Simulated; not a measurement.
# KP3Ta, PBE: a self-consistent calculation at fixed positions

Program: an electronic-structure code (development build), plane waves with its own PAW datasets. The cell is a known structure type with other elements put in, at an estimated volume. It was generated, and needn't be a real material.

## Input

Lengths are in Å, energies in eV and positions fractional. Keys for the starting density, mixing and convergence are left out.

```yaml
crystal:
  lattice:
    - [4.455398, 0.0, 0.0]
    - [0.0, 4.455398, 0.0]
    - [0.0, 0.0, 4.455398]
  atoms:
    - { symbol: K, position: [0.5, 0.5, 0.5] }
    - { symbol: P, position: [0.5, 0.0, 0.0] }
    - { symbol: P, position: [0.0, 0.5, 0.0] }
    - { symbol: P, position: [0.0, 0.0, 0.5] }
    - { symbol: Ta, position: [0.0, 0.0, 0.0] }
kpoints:
  mp_grid: { grid: [4, 4, 4], shift: [0.0, 0.0, 0.0] }
magnetization:
  spin_polarized: false
scf:
  occupations: { method: fermi_dirac }
  lower_state_search: "off"
hamiltonian:
  pseudopotentials: { kind: paw }
  xc: pbe
basis:
  ecutwfc: 420
```

## Result

- Free energy: -13735.0474 eV per cell, -2747.0095 eV per atom (its zero depends on the PAW datasets)
- Energy extrapolated to zero smearing: -13734.9753 eV per cell
- Valence electrons: 37
- k-points at the start of the run: 10
- Spin: not polarised

Electrons near each atom are the smooth valence density's integral over a sphere (radii in Å: K 1.40, P 1.39, Ta 1.40). The spheres may overlap, only waves up to 11 Å⁻¹ are summed, and the values aren't ionic charges.

| Atom | Electrons |
|---|---|
| K 1 | 7.98 |
| P 2 | 4.92 |
| P 3 | 4.92 |
| P 4 | 4.92 |
| Ta 5 | 12.53 |

Long-wave Fourier components of the smooth valence density, as its integral over the cell times exp(-iG·r), in electrons:

| h k l | d, Å | Re | Im |
|---|---|---|---|
| 0 0 1 | 4.455 | 5.94 | 0.00 |
| 0 1 0 | 4.455 | 5.94 | 0.00 |
| 1 0 0 | 4.455 | 5.94 | 0.00 |
| 0 1 1 | 3.150 | 10.4 | 0.00 |
| 0 1 -1 | 3.150 | 10.4 | 0.00 |
| 1 0 1 | 3.150 | 10.4 | 0.00 |
| 1 0 -1 | 3.150 | 10.4 | 0.00 |
| 1 1 0 | 3.150 | 10.4 | 0.00 |
| 1 -1 0 | 3.150 | 10.4 | 0.00 |
| 1 1 1 | 2.572 | -2.41 | 0.00 |
| 1 1 -1 | 2.572 | -2.41 | 0.00 |
| 1 -1 1 | 2.572 | -2.41 | 0.00 |
| 1 -1 -1 | 2.572 | -2.41 | 0.00 |
| 0 0 2 | 2.228 | 9.72 | 0.00 |

This state isn't known to be the ground state.
